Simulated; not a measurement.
# Os2As4, r2SCAN0: a self-consistent calculation at fixed positions

Program: an electronic-structure code (development build), plane waves with its own PAW datasets. The cell is a known structure type with other elements put in, at an estimated volume. It was generated, and needn't be a real material.

## Input

Lengths are in Å, energies in eV and positions fractional. Keys for the starting density, mixing and convergence are left out.

```yaml
crystal:
  lattice:
    - [5.45309, 0.0, 0.0]
    - [0.0, 6.137996, 0.0]
    - [0.0, 0.0, 2.947152]
  atoms:
    - { symbol: Os, position: [0.0, 0.0, 0.0], spin: 2.0 }
    - { symbol: Os, position: [0.5, 0.5, 0.5], spin: 2.0 }
    - { symbol: As, position: [0.1848, 0.3596, 0.0], spin: 0.0 }
    - { symbol: As, position: [0.8152, 0.6404, 0.0], spin: 0.0 }
    - { symbol: As, position: [0.6848, 0.1404, 0.5], spin: 0.0 }
    - { symbol: As, position: [0.3152, 0.8596, 0.5], spin: 0.0 }
kpoints:
  mp_grid: { grid: [2, 2, 4], shift: [0, 0, 0] }
magnetization:
  spin_polarized: true
scf:
  occupations: { method: fermi_dirac }
hamiltonian:
  pseudopotentials: { kind: paw }
  xc: r2scan0
basis:
  ecutwfc: 500
```

## Result

The hybrid ran on the mesh above. Its free energy and density were then corrected to a 4×3×6 mesh, by adding the change that an r2SCAN run showed between the two meshes.

- Free energy: -42244.2221 eV per cell, -7040.7037 eV per atom (its zero depends on the PAW datasets)
- Valence electrons: 92
- k-points at the start of the run: 12
- Spin: collinear, with every site's spin moment under 0.01 μB

Electrons near each atom are the smooth valence density's integral over a sphere (radii in Å: Os 1.40, As 1.40). The spheres may overlap, only waves up to 11 Å⁻¹ are summed, and the values aren't ionic charges.

| Atom | Electrons |
|---|---|
| Os 1 | 15.36 |
| Os 2 | 15.36 |
| As 3 | 14.42 |
| As 4 | 14.42 |
| As 5 | 14.42 |
| As 6 | 14.42 |

Long-wave Fourier components of the smooth valence density, as its integral over the cell times exp(-iG·r), in electrons:

| h k l | d, Å | Re | Im |
|---|---|---|---|
| 1 1 0 | 4.077 | 11.3 | 0.00 |
| 1 -1 0 | 4.077 | 11.3 | 0.00 |
| 0 2 0 | 3.069 | 10.8 | 0.00 |
| 2 0 0 | 2.727 | -9.28 | 0.00 |
| 1 2 0 | 2.675 | 33.1 | 0.00 |
| 1 -2 0 | 2.675 | -33.1 | 0.00 |
| 0 1 1 | 2.657 | -7.46 | 0.00 |
| 0 1 -1 | 2.657 | -7.46 | 0.00 |
| 1 0 1 | 2.593 | 30.1 | 0.00 |
| 1 0 -1 | 2.593 | 30.1 | 0.00 |
| 2 1 0 | 2.492 | -19.7 | 0.00 |
| 2 -1 0 | 2.492 | 19.7 | 0.00 |
| 1 1 1 | 2.388 | -23.9 | 0.00 |
| 1 1 -1 | 2.388 | -23.9 | 0.00 |

This state isn't known to be the ground state.
